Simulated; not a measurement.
# Ru4Hf4, PBEsol: a self-consistent calculation at fixed positions

Program: an electronic-structure code (development build), plane waves with its own PAW datasets. The cell is strained, with displaced atoms. It was generated, and needn't be a real material.

## Input

Lengths are in Å, energies in eV and positions fractional. Keys for the starting density, mixing and convergence are left out.

```yaml
crystal:
  lattice:
    - [3.248362, 0.008435, -3.23974]
    - [-0.025946, 6.557703, -0.042816]
    - [3.29456, -0.034381, 3.285938]
  atoms:
    - { symbol: Ru, position: [0.997627, 0.26061, 0.510094] }
    - { symbol: Ru, position: [0.988408, 0.757175, 0.497405] }
    - { symbol: Ru, position: [0.514038, 0.253791, 0.013967] }
    - { symbol: Ru, position: [0.482922, 0.756316, 0.016065] }
    - { symbol: Hf, position: [0.983269, 0.988485, 0.980705] }
    - { symbol: Hf, position: [0.99936, 0.494402, 0.989487] }
    - { symbol: Hf, position: [0.493156, 0.005406, 0.49722] }
    - { symbol: Hf, position: [0.512132, 0.497408, 0.531555] }
kpoints:
  mp_grid: { grid: [4, 3, 4], shift: [0.0, 0.0, 0.0] }
magnetization:
  spin_polarized: false
scf:
  occupations: { method: fermi_dirac }
  lower_state_search: "off"
hamiltonian:
  pseudopotentials: { kind: paw }
  xc: pbesol
basis:
  ecutwfc: 420
```

## Result

- Free energy: -85663.5054 eV per cell, -10707.9382 eV per atom (its zero depends on the PAW datasets)
- Energy extrapolated to zero smearing: -85663.4531 eV per cell
- Valence electrons: 168
- k-points at the start of the run: 26
- Spin: not polarised

Electrons near each atom are the smooth valence density's integral over a sphere (radii in Å: Ru 1.40, Hf 1.40). The spheres may overlap, only waves up to 11 Å⁻¹ are summed, and the values aren't ionic charges.

| Atom | Electrons |
|---|---|
| Ru 1 | 15.23 |
| Ru 2 | 15.22 |
| Ru 3 | 15.22 |
| Ru 4 | 15.22 |
| Hf 5 | 24.11 |
| Hf 6 | 24.11 |
| Hf 7 | 24.09 |
| Hf 8 | 24.11 |

Long-wave Fourier components of the smooth valence density, as its integral over the cell times exp(-iG·r), in electrons:

| h k l | d, Å | Re | Im |
|---|---|---|---|
| 0 1 0 | 6.557 | -0.14 | -0.30 |
| 0 0 1 | 4.653 | 0.14 | 6.10 |
| 1 0 0 | 4.588 | 0.05 | 3.95 |
| 0 1 -1 | 3.821 | -1.09 | 4.95 |
| 0 1 1 | 3.768 | 0.92 | -1.59 |
| 1 1 0 | 3.766 | 0.83 | 1.32 |
| 1 -1 0 | 3.752 | -2.05 | -2.14 |
| 0 2 0 | 3.279 | 31.6 | 7.00 |
| 1 0 1 | 3.271 | 30.7 | 2.90 |
| 1 0 -1 | 3.262 | 31.8 | -2.31 |
| 1 -1 1 | 2.936 | -2.54 | 8.58 |
| 1 1 -1 | 2.936 | 1.98 | -0.95 |
| 1 1 1 | 2.918 | 2.97 | 7.81 |
| 1 -1 -1 | 2.906 | -1.62 | -0.87 |

This state isn't known to be the ground state.
